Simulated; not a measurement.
# Tm2Ga4, PBE: a self-consistent calculation at fixed positions

Program: an electronic-structure code (development build), plane waves with its own PAW datasets. The cell matches entry 1522399 of the Crystallography Open Database, at 1.027 times its volume per atom.

## Input

Lengths are in Å, energies in eV and positions fractional. Keys for the starting density, mixing and convergence are left out.

```yaml
crystal:
  lattice:
    - [-2.11867644, 3.47008934, 4.0693721]
    - [2.11867644, -3.47008934, 4.0693721]
    - [2.11867644, 3.47008934, -4.0693721]
  atoms:
    - { symbol: Tm, position: [0.8116, 0.5616, 0.25] }
    - { symbol: Tm, position: [0.1884, 0.4384, 0.75] }
    - { symbol: Ga, position: [0.2117, 0.1608, 0.0509] }
    - { symbol: Ga, position: [0.6099, 0.1608, 0.4491] }
    - { symbol: Ga, position: [0.7883, 0.8392, 0.9491] }
    - { symbol: Ga, position: [0.3901, 0.8392, 0.5509] }
kpoints:
  mp_grid: { grid: [4, 5, 5], shift: [0.0, 0.5, 0.0] }
magnetization:
  spin_polarized: true
scf:
  occupations: { method: fermi_dirac, width: 0.1026 }
hamiltonian:
  pseudopotentials: { kind: paw }
  xc: pbe
basis:
  ecutwfc: 420
```

## Result

- Free energy: -40958.7249 eV per cell, -6826.4541 eV per atom (its zero depends on the PAW datasets)
- Energy extrapolated to zero smearing: -40958.4801 eV per cell
- Valence electrons: 98
- k-points at the start of the run: 51
- Spin: collinear
- Total spin moment of the cell: about 2.7 μB

Electrons near each atom are the smooth valence density's integral over a sphere (radii in Å: Tm 1.40, Ga 1.40). The spheres may overlap, only waves up to 11 Å⁻¹ are summed, and the values aren't ionic charges. The spin moments are the program's own, from other spheres that don't overlap.

| Atom | Electrons | Spin moment, μB |
|---|---|---|
| Tm 1 | 20.90 | 1.36 |
| Tm 2 | 20.90 | 1.36 |
| Ga 3 | 12.19 | 0.00 |
| Ga 4 | 12.19 | 0.00 |
| Ga 5 | 12.19 | 0.00 |
| Ga 6 | 12.19 | 0.00 |

Long-wave Fourier components of the smooth valence density, as its integral over the cell times exp(-iG·r), in electrons:

| h k l | d, Å | Re | Im |
|---|---|---|---|
| 0 1 -1 | 5.281 | -2.91 | 0.00 |
| 1 0 0 | 5.281 | 2.91 | 0.00 |
| 1 1 -1 | 4.069 | 7.81 | 0.00 |
| 0 1 0 | 3.759 | -11.0 | 0.00 |
| 1 0 -1 | 3.759 | -11.0 | 0.00 |
| 1 -1 1 | 3.470 | -2.53 | 0.00 |
| 0 2 -1 | 2.703 | 30.3 | 0.00 |
| 1 1 0 | 2.703 | -30.3 | 0.00 |
| 1 1 -2 | 2.703 | 30.3 | 0.00 |
| 2 0 -1 | 2.703 | -30.3 | 0.00 |
| 0 2 -2 | 2.640 | -32.6 | 0.00 |
| 2 0 0 | 2.640 | -32.6 | 0.00 |
| 0 1 -2 | 2.550 | 40.3 | 0.00 |
| 1 0 1 | 2.550 | 40.3 | 0.00 |

This state isn't known to be the ground state. An open f shell has many self-consistent states, and a run often ends in a higher one.
